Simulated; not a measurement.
# La3Mg3Au3, PBEsol: a self-consistent calculation at fixed positions

Program: an electronic-structure code (development build), plane waves with its own PAW datasets. The cell is strained, with displaced atoms. It was generated, and needn't be a real material.

## Input

Lengths are in Å, energies in eV and positions fractional. Keys for the starting density, mixing and convergence are left out.

```yaml
crystal:
  lattice:
    - [7.747171, -0.071199, 0.035618]
    - [-3.935246, 6.710182, 0.096235]
    - [0.019435, 0.071854, 4.25103]
  atoms:
    - { symbol: La, position: [0.571803, 0.987367, 0.987894] }
    - { symbol: La, position: [0.417831, 0.429194, 0.000935] }
    - { symbol: La, position: [0.996365, 0.574427, 0.000204] }
    - { symbol: Mg, position: [0.263511, 0.020355, 0.518802] }
    - { symbol: Mg, position: [0.770434, 0.784633, 0.523033] }
    - { symbol: Mg, position: [0.005142, 0.2224, 0.488339] }
    - { symbol: Au, position: [0.320042, 0.638965, 0.500241] }
    - { symbol: Au, position: [0.661642, 0.318752, 0.501181] }
    - { symbol: Au, position: [0.989882, 0.981823, 0.991862] }
kpoints:
  mp_grid: { grid: [3, 3, 4], shift: [0.5, 0.0, 0.0] }
magnetization:
  spin_polarized: false
scf:
  occupations: { method: fermi_dirac }
  lower_state_search: "off"
hamiltonian:
  pseudopotentials: { kind: paw }
  xc: pbesol
basis:
  ecutwfc: 420
```

## Result

- Free energy: -63246.8816 eV per cell, -7027.4313 eV per atom (its zero depends on the PAW datasets)
- Energy extrapolated to zero smearing: -63246.7565 eV per cell
- Valence electrons: 120
- k-points at the start of the run: 19
- Spin: not polarised

Electrons near each atom are the smooth valence density's integral over a sphere (radii in Å: La 1.40, Mg 1.40, Au 1.40). The spheres may overlap, only waves up to 11 Å⁻¹ are summed, and the values aren't ionic charges.

| Atom | Electrons |
|---|---|
| La 1 | 8.23 |
| La 2 | 8.23 |
| La 3 | 8.21 |
| Mg 4 | 9.02 |
| Mg 5 | 9.08 |
| Mg 6 | 9.03 |
| Au 7 | 17.95 |
| Au 8 | 17.91 |
| Au 9 | 17.94 |

Long-wave Fourier components of the smooth valence density, as its integral over the cell times exp(-iG·r), in electrons:

| h k l | d, Å | Re | Im |
|---|---|---|---|
| 1 -1 0 | 6.754 | 5.34 | 1.95 |
| 0 1 0 | 6.671 | 4.51 | -0.85 |
| 1 0 0 | 6.645 | 3.60 | -0.49 |
| 0 0 1 | 4.249 | -20.1 | 2.88 |
| 1 -2 0 | 3.888 | 31.2 | -10.5 |
| 2 -1 0 | 3.873 | 30.0 | 4.85 |
| 1 1 0 | 3.826 | 26.1 | 4.10 |
| 0 1 1 | 3.640 | 11.5 | 7.24 |
| 1 0 1 | 3.622 | 13.9 | 1.51 |
| 1 -1 -1 | 3.611 | 12.0 | -2.98 |
| 1 -1 1 | 3.582 | 14.4 | -0.39 |
| 1 0 -1 | 3.539 | 14.7 | 1.90 |
| 0 1 -1 | 3.530 | 14.4 | 2.93 |
| 2 -2 0 | 3.377 | 2.23 | 4.91 |

This state isn't known to be the ground state.
